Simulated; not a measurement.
# O2VLi, RPBE: a self-consistent calculation at fixed positions

Program: an electronic-structure code (development build), plane waves with its own PAW datasets. The cell is a known structure type with other elements put in, at an estimated volume. It was generated, and needn't be a real material.

## Input

Lengths are in Å, energies in eV and positions fractional. Keys for the starting density, mixing and convergence are left out.

```yaml
crystal:
  lattice:
    - [1.44138852, 2.49655234, 0.0]
    - [-1.44138852, 2.49655234, 0.0]
    - [0.0, -1.66436822, 4.79711921]
  atoms:
    - { symbol: O, position: [0.2268, 0.2268, 0.6804] }
    - { symbol: O, position: [0.7732, 0.7732, 0.3196] }
    - { symbol: V, position: [0.0, 0.0, 0.0] }
    - { symbol: Li, position: [0.5, 0.5, 0.5] }
kpoints:
  mp_grid: { grid: [7, 7, 4], shift: [0.0, 0.0, 0.5] }
magnetization:
  spin_polarized: false
scf:
  occupations: { method: gaussian, width: 0.0164 }
  lower_state_search: "off"
hamiltonian:
  pseudopotentials: { kind: paw }
  xc: rpbe
basis:
  ecutwfc: 420
```

## Result

- Free energy: -4261.7184 eV per cell, -1065.4296 eV per atom (its zero depends on the PAW datasets)
- Energy extrapolated to zero smearing: -4261.7182 eV per cell
- Valence electrons: 28
- k-points at the start of the run: 56
- Spin: not polarised

Electrons near each atom are the smooth valence density's integral over a sphere (radii in Å: O 0.95, V 1.40, Li 1.40). The spheres may overlap, only waves up to 11 Å⁻¹ are summed, and the values aren't ionic charges.

| Atom | Electrons |
|---|---|
| O 1 | 5.61 |
| O 2 | 5.61 |
| V 3 | 12.03 |
| Li 4 | 5.18 |

Long-wave Fourier components of the smooth valence density, as its integral over the cell times exp(-iG·r), in electrons:

| h k l | d, Å | Re | Im |
|---|---|---|---|
| 0 0 1 | 4.797 | 3.56 | 0.00 |
| 0 1 0 | 2.460 | 6.40 | 0.00 |
| 1 0 0 | 2.460 | 6.40 | 0.00 |
| 1 1 -1 | 2.460 | 6.40 | 0.00 |
| 0 0 2 | 2.399 | 3.79 | 0.00 |
| 1 1 0 | 2.359 | 1.42 | 0.00 |
| 0 1 -1 | 2.359 | 1.42 | 0.00 |
| 1 0 -1 | 2.359 | 1.42 | 0.00 |
| 0 1 1 | 2.051 | 12.6 | 0.00 |
| 1 0 1 | 2.051 | 12.6 | 0.00 |
| 1 1 -2 | 2.051 | 12.6 | 0.00 |
| 1 1 1 | 1.886 | 7.51 | 0.00 |
| 0 1 -2 | 1.886 | 7.51 | 0.00 |
| 1 0 -2 | 1.886 | 7.51 | 0.00 |

This state isn't known to be the ground state.
